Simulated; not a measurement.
# Ga2Na2As4K4, LDA: a self-consistent calculation at fixed positions

Program: an electronic-structure code (development build), plane waves with its own PAW datasets. The cell is strained, with displaced atoms. It was generated, and needn't be a real material.

## Input

Lengths are in Å, energies in eV and positions fractional. Keys for the starting density, mixing and convergence are left out.

```yaml
crystal:
  lattice:
    - [0.002379, -0.049109, 6.387134]
    - [6.536481, 0.121685, 0.002437]
    - [3.400869, 7.813619, -3.247664]
  atoms:
    - { symbol: Ga, position: [0.762263, 0.478315, 0.00355] }
    - { symbol: Ga, position: [0.270257, 0.505127, 0.003766] }
    - { symbol: Na, position: [0.24996, 0.99645, 0.002206] }
    - { symbol: Na, position: [0.747117, 0.006444, 0.999373] }
    - { symbol: As, position: [0.596424, 0.599115, 0.18764] }
    - { symbol: As, position: [0.419578, 0.386278, 0.822349] }
    - { symbol: As, position: [0.904802, 0.794223, 0.820719] }
    - { symbol: As, position: [0.088984, 0.221428, 0.180813] }
    - { symbol: K, position: [0.82, 0.425948, 0.6525] }
    - { symbol: K, position: [0.180972, 0.594464, 0.35633] }
    - { symbol: K, position: [0.680055, 0.071673, 0.348819] }
    - { symbol: K, position: [0.315532, 0.944368, 0.643197] }
kpoints:
  mp_grid: { grid: [3, 3, 3], shift: [0.0, 0.5, 0.0] }
magnetization:
  spin_polarized: false
scf:
  occupations: { method: fermi_dirac, width: 0.0109 }
  lower_state_search: "off"
hamiltonian:
  pseudopotentials: { kind: paw }
  xc: lda
basis:
  ecutwfc: 420
```

## Result

- Free energy: -35432.7910 eV per cell, -2952.7326 eV per atom (its zero depends on the PAW datasets)
- Energy extrapolated to zero smearing: -35432.7910 eV per cell
- Valence electrons: 140
- k-points at the start of the run: 14
- Spin: not polarised

Electrons near each atom are the smooth valence density's integral over a sphere (radii in Å: Ga 1.40, Na 1.40, As 1.40, K 1.40). The spheres may overlap, only waves up to 11 Å⁻¹ are summed, and the values aren't ionic charges.

| Atom | Electrons |
|---|---|
| Ga 1 | 12.26 |
| Ga 2 | 12.15 |
| Na 3 | 8.39 |
| Na 4 | 8.42 |
| As 5 | 14.12 |
| As 6 | 14.14 |
| As 7 | 14.11 |
| As 8 | 14.19 |
| K 9 | 7.84 |
| K 10 | 7.84 |
| K 11 | 7.84 |
| K 12 | 7.83 |

Long-wave Fourier components of the smooth valence density, as its integral over the cell times exp(-iG·r), in electrons:

| h k l | d, Å | Re | Im |
|---|---|---|---|
| 0 0 1 | 7.724 | 45.7 | -1.03 |
| 0 1 1 | 6.096 | -20.9 | -0.56 |
| 0 1 0 | 5.941 | -21.1 | -2.48 |
| 1 0 -1 | 5.933 | -0.06 | 1.26 |
| 1 0 0 | 5.871 | -0.89 | 1.57 |
| 1 1 0 | 4.570 | 3.55 | 0.04 |
| 1 -1 -1 | 4.564 | -2.92 | -0.93 |
| 0 1 2 | 4.117 | -4.92 | 0.79 |
| 1 0 -2 | 4.038 | 0.94 | -1.08 |
| 1 -1 -2 | 3.993 | -22.7 | 0.14 |
| 1 0 1 | 3.980 | -1.02 | 0.59 |
| 0 1 -1 | 3.975 | -4.98 | -4.07 |
| 1 1 1 | 3.958 | -19.1 | 0.26 |
| 1 1 -1 | 3.908 | 22.8 | 1.17 |

This state isn't known to be the ground state.
